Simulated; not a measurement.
# Eu, PBE: a self-consistent calculation at fixed positions

Program: an electronic-structure code (development build), plane waves with its own PAW datasets. The system is an isolated atom, molecule or cluster in a periodic box.

## Input

Lengths are in Å, energies in eV and positions fractional. Keys for the starting density, mixing and convergence are left out.

```yaml
crystal:
  lattice:
    - [8.691008, 0.0, 0.0]
    - [0.0, 5.590761, 0.0]
    - [0.0, 0.0, 5.880914]
  atoms:
    - { symbol: Eu, position: [0.697672, 0.710396, 0.179062] }
kpoints:
  mp_grid: { grid: [1, 1, 1], shift: [0.0, 0.0, 0.0] }
magnetization:
  spin_polarized: false
scf:
  occupations: { method: fermi_dirac }
  lower_state_search: "off"
hamiltonian:
  pseudopotentials: { kind: paw }
  xc: pbe
basis:
  ecutwfc: 420
```

## Result

- Free energy: -8758.7587 eV per cell, -8758.7587 eV per atom (its zero depends on the PAW datasets)
- Energy extrapolated to zero smearing: -8758.2770 eV per cell
- Valence electrons: 17
- k-points at the start of the run: 1
- Spin: not polarised

Electrons near each atom are the smooth valence density's integral over a sphere (radii in Å: Eu 1.40). The spheres may overlap, only waves up to 11 Å⁻¹ are summed, and the values aren't ionic charges.

| Atom | Electrons |
|---|---|
| Eu 1 | 14.63 |

Long-wave Fourier components of the smooth valence density, as its integral over the cell times exp(-iG·r), in electrons:

| h k l | d, Å | Re | Im |
|---|---|---|---|
| 1 0 0 | 8.691 | -5.00 | 14.7 |
| 0 0 1 | 5.881 | 5.95 | -12.5 |
| 0 1 0 | 5.591 | -3.33 | 13.1 |
| 1 0 1 | 4.871 | 9.27 | 9.07 |
| 1 0 -1 | 4.871 | -12.9 | 1.51 |
| 1 1 0 | 4.702 | -10.7 | -6.95 |
| 1 -1 0 | 4.702 | 12.7 | 1.02 |
| 2 0 0 | 4.346 | -9.93 | -7.66 |
| 0 1 1 | 4.052 | 9.08 | 7.56 |
| 0 1 -1 | 4.052 | -11.6 | 2.31 |
| 1 1 1 | 3.672 | -9.59 | 5.85 |
| 1 1 -1 | 3.672 | 1.48 | -11.1 |
| 1 -1 1 | 3.672 | 5.64 | -9.72 |
| 1 -1 -1 | 3.672 | 4.02 | 10.5 |

This state isn't known to be the ground state.
